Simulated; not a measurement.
# La2Si4Ga2Li, a composed functional: a self-consistent calculation at fixed positions

Program: an electronic-structure code (development build), plane waves with its own PAW datasets. The cell is a slab in vacuum. It was generated, and needn't be a real material.

## Input

Lengths are in Å, energies in eV and positions fractional. Keys for the starting density, mixing and convergence are left out.

```yaml
crystal:
  lattice:
    - [4.324862, 0.0, 0.0]
    - [-0.197116, -4.404628, 0.0]
    - [0.0, 0.0, 25.14915524]
  atoms:
    - { symbol: La, position: [0.393444, 0.036302, 0.48299756] }
    - { symbol: La, position: [0.896689, 0.946602, 0.33798352] }
    - { symbol: Si, position: [0.349092, 0.466631, 0.57118632] }
    - { symbol: Si, position: [0.3628, 0.469392, 0.66201648] }
    - { symbol: Si, position: [0.85605, 0.944061, 0.6536029] }
    - { symbol: Si, position: [0.891979, 0.006206, 0.55808017] }
    - { symbol: Ga, position: [0.395312, 0.467013, 0.3701347] }
    - { symbol: Ga, position: [0.886324, 0.511353, 0.43035903] }
    - { symbol: Li, position: [0.339605, 0.982239, 0.61150353] }
kpoints:
  mp_grid: { grid: [4, 4, 1], shift: [0.5, 0.0, 0.0] }
magnetization:
  spin_polarized: false
scf:
  occupations: { method: fermi_dirac }
  lower_state_search: "off"
hamiltonian:
  pseudopotentials: { kind: paw }
  xc: { exchange: r2scan, correlation: pbe }
efield:
  axis: 3
  dipole_correction: true
  amplitude: 0.066
basis:
  ecutwfc: 500
```

## Result

- Free energy: -22866.9605 eV per cell, -2540.7734 eV per atom (its zero depends on the PAW datasets)
- Energy extrapolated to zero smearing: -22866.8734 eV per cell
- Valence electrons: 67
- k-points at the start of the run: 8
- Spin: not polarised

Electrons near each atom are the smooth valence density's integral over a sphere (radii in Å: La 1.40, Si 1.40, Ga 1.40, Li 1.40). The spheres may overlap, only waves up to 11 Å⁻¹ are summed, and the values aren't ionic charges.

| Atom | Electrons |
|---|---|
| La 1 | 8.24 |
| La 2 | 8.16 |
| Si 3 | 3.27 |
| Si 4 | 3.03 |
| Si 5 | 2.96 |
| Si 6 | 3.27 |
| Ga 7 | 12.09 |
| Ga 8 | 12.02 |
| Li 9 | 3.52 |

Long-wave Fourier components of the smooth valence density, as its integral over the cell times exp(-iG·r), in electrons:

| h k l | d, Å | Re | Im |
|---|---|---|---|
| 0 0 1 | 25.149 | -50.8 | -13.6 |
| 0 0 2 | 12.575 | 15.5 | 18.8 |
| 0 0 3 | 8.383 | 12.5 | -13.8 |
| 0 0 4 | 6.287 | -18.1 | 4.44 |
| 0 0 5 | 5.030 | 7.46 | 2.07 |
| 0 1 0 | 4.405 | -6.74 | -0.82 |
| 0 1 1 | 4.339 | 5.68 | 9.05 |
| 0 1 -1 | 4.339 | 5.43 | -6.49 |
| 1 0 0 | 4.321 | -1.39 | -2.13 |
| 1 0 1 | 4.258 | 3.73 | 0.09 |
| 1 0 -1 | 4.258 | -1.16 | 3.44 |
| 0 0 6 | 4.191 | 3.62 | -2.16 |
| 0 1 2 | 4.157 | -1.46 | -16.1 |
| 0 1 -2 | 4.157 | -1.92 | 12.1 |

This state isn't known to be the ground state.
